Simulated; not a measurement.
# Na5STiO2, a composed functional: a self-consistent calculation at fixed positions

Program: an electronic-structure code (development build), plane waves with its own PAW datasets. The cell is a known structure type with other elements put in, at an estimated volume. It was generated, and needn't be a real material.

## Input

Lengths are in Å, energies in eV and positions fractional. Keys for the starting density, mixing and convergence are left out.

```yaml
crystal:
  lattice:
    - [4.61602024, 0.0, 0.0]
    - [0.0, 4.61602024, 0.0]
    - [0.0, 0.0, 8.0875979]
  atoms:
    - { symbol: Na, position: [0.0, 0.0, 0.5] }
    - { symbol: S, position: [0.5, 0.5, 0.5] }
    - { symbol: Na, position: [0.0, 0.5, 0.2558] }
    - { symbol: Na, position: [0.5, 0.0, 0.2558] }
    - { symbol: Na, position: [0.0, 0.5, 0.7442] }
    - { symbol: Na, position: [0.5, 0.0, 0.7442] }
    - { symbol: Ti, position: [0.0, 0.0, 0.0] }
    - { symbol: O, position: [0.0, 0.0, 0.2187] }
    - { symbol: O, position: [0.0, 0.0, 0.7813] }
kpoints:
  mp_grid: { grid: [4, 4, 3], shift: [0.5, 0.5, 0.5] }
magnetization:
  spin_polarized: false
scf:
  occupations: { method: fermi_dirac }
  lower_state_search: "off"
hamiltonian:
  pseudopotentials: { kind: paw }
  xc:
    exchange: { pbe: { weight: 1.0, kappa: 1.053, mu: 0.1424 } }
    correlation: { pbe: { weight: 1.0, beta: 0.0799 } }
basis:
  ecutwfc: 420
```

## Result

- Free energy: -11869.6987 eV per cell, -1318.8554 eV per atom (its zero depends on the PAW datasets)
- Energy extrapolated to zero smearing: -11869.6267 eV per cell
- Valence electrons: 75
- k-points at the start of the run: 6
- Spin: not polarised

Electrons near each atom are the smooth valence density's integral over a sphere (radii in Å: Na 1.40, S 1.32, Ti 1.40, O 0.95). The spheres may overlap, only waves up to 11 Å⁻¹ are summed, and the values aren't ionic charges.

| Atom | Electrons |
|---|---|
| Na 1 | 8.38 |
| S 2 | 5.23 |
| Na 3 | 8.38 |
| Na 4 | 8.38 |
| Na 5 | 8.38 |
| Na 6 | 8.38 |
| Ti 7 | 11.84 |
| O 8 | 5.74 |
| O 9 | 5.74 |

Long-wave Fourier components of the smooth valence density, as its integral over the cell times exp(-iG·r), in electrons:

| h k l | d, Å | Re | Im |
|---|---|---|---|
| 0 0 1 | 8.088 | -1.82 | 0.00 |
| 0 1 0 | 4.616 | 23.4 | 0.00 |
| 1 0 0 | 4.616 | 23.4 | 0.00 |
| 0 0 2 | 4.044 | -18.9 | 0.00 |
| 0 1 1 | 4.009 | 7.32 | 0.00 |
| 0 1 -1 | 4.009 | 7.32 | 0.00 |
| 1 0 1 | 4.009 | 7.32 | 0.00 |
| 1 0 -1 | 4.009 | 7.32 | 0.00 |
| 1 1 0 | 3.264 | -0.27 | 0.00 |
| 1 -1 0 | 3.264 | -0.27 | 0.00 |
| 0 1 2 | 3.042 | 2.67 | 0.00 |
| 0 1 -2 | 3.042 | 2.67 | 0.00 |
| 1 0 2 | 3.042 | 2.67 | 0.00 |
| 1 0 -2 | 3.042 | 2.67 | 0.00 |

This state isn't known to be the ground state.
